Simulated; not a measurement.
# Nd2Mg2, PBE: a self-consistent calculation at fixed positions

Program: an electronic-structure code (development build), plane waves with its own PAW datasets. The cell matches entry 1537774 of the Crystallography Open Database, at 1.028 times its volume per atom.

## Input

Lengths are in Å, energies in eV and positions fractional. Keys for the starting density, mixing and convergence are left out.

```yaml
crystal:
  lattice:
    - [7.81063084, 0.0, 0.0]
    - [0.0, 3.90531542, 0.0]
    - [0.0, 0.0, 3.90531542]
  atoms:
    - { symbol: Nd, position: [0.25, 0.5, 0.5], spin: 3.0 }
    - { symbol: Nd, position: [0.75, 0.5, 0.5], spin: 3.0 }
    - { symbol: Mg, position: [0.0, 0.0, 0.0], spin: 0.0 }
    - { symbol: Mg, position: [0.5, 0.0, 0.0], spin: 0.0 }
kpoints:
  mp_grid: { grid: [3, 5, 5], shift: [0.5, 0.0, 0.0] }
magnetization:
  spin_polarized: true
scf:
  occupations: { method: gaussian, width: 0.0201 }
hamiltonian:
  pseudopotentials: { kind: paw }
  xc: pbe
basis:
  ecutwfc: 420
```

## Result

- Free energy: -18509.8000 eV per cell, -4627.4500 eV per atom (its zero depends on the PAW datasets)
- Energy extrapolated to zero smearing: -18509.7993 eV per cell
- Valence electrons: 48
- k-points at the start of the run: 38 (the crystal's symmetry wasn't imposed)
- Spin: collinear
- Total spin moment of the cell: about 8.0 μB

Electrons near each atom are the smooth valence density's integral over a sphere (radii in Å: Nd 1.40, Mg 1.40). The spheres may overlap, only waves up to 11 Å⁻¹ are summed, and the values aren't ionic charges. The spin moments are the program's own, from other spheres that don't overlap.

| Atom | Electrons | Spin moment, μB |
|---|---|---|
| Nd 1 | 11.54 | 3.56 |
| Nd 2 | 11.54 | 3.56 |
| Mg 3 | 8.94 | 0.07 |
| Mg 4 | 8.94 | 0.07 |

Long-wave Fourier components of the smooth valence density, as its integral over the cell times exp(-iG·r), in electrons:

| h k l | d, Å | Re | Im |
|---|---|---|---|
| 0 0 1 | 3.905 | -1.35 | 0.00 |
| 0 1 0 | 3.905 | -1.35 | 0.00 |
| 2 0 0 | 3.905 | -1.35 | 0.00 |
| 0 1 1 | 2.761 | 25.4 | 0.00 |
| 0 1 -1 | 2.761 | 25.4 | 0.00 |
| 2 0 1 | 2.761 | 25.4 | 0.00 |
| 2 0 -1 | 2.761 | 25.4 | 0.00 |
| 2 1 0 | 2.761 | 25.4 | 0.00 |
| 2 -1 0 | 2.761 | 25.4 | 0.00 |
| 2 1 1 | 2.255 | 3.61 | 0.00 |
| 2 1 -1 | 2.255 | 3.61 | 0.00 |
| 2 -1 1 | 2.255 | 3.61 | 0.00 |
| 2 -1 -1 | 2.255 | 3.61 | 0.00 |
| 0 0 2 | 1.953 | 17.5 | 0.00 |

This state isn't known to be the ground state. An open f shell has many self-consistent states, and a run often ends in a higher one.
